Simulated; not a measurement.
# Cu2Os2F4, r2SCAN: a self-consistent calculation at fixed positions

Program: an electronic-structure code (development build), plane waves with its own PAW datasets. The cell is a known structure type with other elements put in, at an estimated volume. It was generated, and needn't be a real material.

## Input

Lengths are in Å, energies in eV and positions fractional. Keys for the starting density, mixing and convergence are left out.

```yaml
crystal:
  lattice:
    - [0.73077252, -2.96399687, 0.0]
    - [1.46154505, -2.78381879, -5.23368862]
    - [5.64557936, 2.96399687, 0.0]
  atoms:
    - { symbol: Cu, position: [0.0, 0.0, 0.0] }
    - { symbol: Cu, position: [0.0, 0.5, 0.0] }
    - { symbol: Os, position: [0.0, 0.25, 0.5] }
    - { symbol: Os, position: [0.0, 0.75, 0.5] }
    - { symbol: F, position: [0.222, 0.4445, 0.333] }
    - { symbol: F, position: [0.222, 0.9445, 0.333] }
    - { symbol: F, position: [0.778, 0.0555, 0.667] }
    - { symbol: F, position: [0.778, 0.5555, 0.667] }
kpoints:
  mp_grid: { grid: [7, 4, 3], shift: [0.5, 0.0, 0.5] }
magnetization:
  spin_polarized: true
scf:
  occupations: { method: cold, width: 0.0313 }
hamiltonian:
  pseudopotentials: { kind: paw }
  xc: r2scan
basis:
  ecutwfc: 500
```

## Result

- Free energy: -39281.8934 eV per cell, -4910.2367 eV per atom (its zero depends on the PAW datasets)
- Energy extrapolated to zero smearing: -39281.8935 eV per cell
- Valence electrons: 98
- k-points at the start of the run: 43
- Spin: collinear, with every site's spin moment under 0.01 μB

Electrons near each atom are the smooth valence density's integral over a sphere (radii in Å: Cu 1.40, Os 1.40, F 0.96). The spheres may overlap, only waves up to 11 Å⁻¹ are summed, and the values aren't ionic charges.

| Atom | Electrons |
|---|---|
| Cu 1 | 18.37 |
| Cu 2 | 18.37 |
| Os 3 | 15.29 |
| Os 4 | 15.29 |
| F 5 | 6.87 |
| F 6 | 6.87 |
| F 7 | 6.87 |
| F 8 | 6.87 |

Long-wave Fourier components of the smooth valence density, as its integral over the cell times exp(-iG·r), in electrons:

| h k l | d, Å | Re | Im |
|---|---|---|---|
| 0 0 1 | 6.128 | -5.01 | 0.00 |
| 0 0 2 | 3.064 | 37.3 | 0.00 |
| 0 2 0 | 2.617 | 26.5 | 0.00 |
| 1 0 -1 | 2.617 | 26.5 | 0.00 |
| 1 2 0 | 2.617 | 26.5 | 0.00 |
| 0 2 1 | 2.541 | 45.5 | 0.00 |
| 1 0 0 | 2.541 | 45.5 | 0.00 |
| 1 2 -1 | 2.541 | 45.4 | 0.00 |
| 0 2 -1 | 2.292 | 21.6 | 0.00 |
| 1 0 -2 | 2.292 | 21.6 | 0.00 |
| 1 2 1 | 2.292 | 21.6 | 0.00 |
| 0 2 2 | 2.147 | -3.51 | 0.00 |
| 1 2 -2 | 2.147 | -3.51 | 0.00 |
| 1 0 1 | 2.147 | -3.51 | 0.00 |

This state isn't known to be the ground state.
